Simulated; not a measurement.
# Ca2Ni2Ge2H2Eu, r2SCAN: a self-consistent calculation at fixed positions

Program: an electronic-structure code (development build), plane waves with its own PAW datasets. The cell is a stack of two films. It was generated, and needn't be a real material.

## Input

Lengths are in Å, energies in eV and positions fractional. Keys for the starting density, mixing and convergence are left out.

```yaml
crystal:
  lattice:
    - [7.649501, -0.206213, 0.080368]
    - [0.107983, -4.034348, 0.04955]
    - [0.06992, -0.082323, 6.46579]
  atoms:
    - { symbol: Ca, position: [0.861294, 0.179272, 0.336238] }
    - { symbol: Ca, position: [0.511399, 0.658613, 0.495251] }
    - { symbol: Ni, position: [0.136942, 0.667496, 0.56639], spin: 2.0 }
    - { symbol: Ni, position: [0.251499, 0.168861, 0.257832], spin: -2.0 }
    - { symbol: Ge, position: [0.488881, 0.15865, 0.059577] }
    - { symbol: Ge, position: [0.118371, 0.681537, 0.164136] }
    - { symbol: H, position: [0.741866, 0.654382, 0.261466] }
    - { symbol: H, position: [0.632618, 0.15944, 0.581097] }
    - { symbol: Eu, position: [0.713134, 0.407521, 0.812375], spin: -7.0 }
kpoints:
  mp_grid: { grid: [3, 5, 3], shift: [0.0, 0.5, 0.0] }
magnetization:
  spin_polarized: true
scf:
  occupations: { method: fermi_dirac, width: 0.0101 }
hamiltonian:
  pseudopotentials: { kind: paw }
  xc: r2scan
basis:
  ecutwfc: 500
```

## Result

- Free energy: -32749.4679 eV per cell, -3638.8298 eV per atom (its zero depends on the PAW datasets)
- Energy extrapolated to zero smearing: -32749.4672 eV per cell
- Valence electrons: 103
- k-points at the start of the run: 23
- Spin: collinear
- Total spin moment of the cell: about -7.7 μB

Electrons near each atom are the smooth valence density's integral over a sphere (radii in Å: Ca 1.40, Ni 1.38, Ge 1.40, H 0.66, Eu 1.40). The spheres may overlap, only waves up to 11 Å⁻¹ are summed, and the values aren't ionic charges. The spin moments are the program's own, from other spheres that don't overlap.

| Atom | Electrons | Spin moment, μB |
|---|---|---|
| Ca 1 | 8.47 | -0.01 |
| Ca 2 | 8.49 | -0.03 |
| Ni 3 | 17.14 | -0.10 |
| Ni 4 | 17.74 | -0.02 |
| Ge 5 | 12.98 | -0.02 |
| Ge 6 | 12.86 | 0.01 |
| H 7 | 0.65 | 0.00 |
| H 8 | 0.73 | 0.00 |
| Eu 9 | 15.06 | -6.31 |

Long-wave Fourier components of the smooth valence density, as its integral over the cell times exp(-iG·r), in electrons:

| h k l | d, Å | Re | Im |
|---|---|---|---|
| 1 0 0 | 7.640 | 0.21 | -16.1 |
| 0 0 1 | 6.463 | -5.97 | -20.2 |
| 1 0 1 | 4.985 | -36.7 | 1.76 |
| 1 0 -1 | 4.886 | 12.8 | 13.5 |
| 0 1 0 | 4.029 | -9.48 | -6.48 |
| 2 0 0 | 3.820 | -11.4 | -24.7 |
| 1 1 0 | 3.645 | 5.81 | 10.9 |
| 1 -1 0 | 3.488 | -19.0 | -23.7 |
| 0 1 1 | 3.457 | -3.31 | -36.4 |
| 0 1 -1 | 3.383 | 18.2 | -0.16 |
| 2 0 1 | 3.318 | 11.2 | 7.33 |
| 2 0 -1 | 3.260 | -3.78 | 3.85 |
| 0 0 2 | 3.232 | -6.40 | -12.3 |
| 1 1 1 | 3.219 | -7.56 | 19.6 |

This state isn't known to be the ground state.
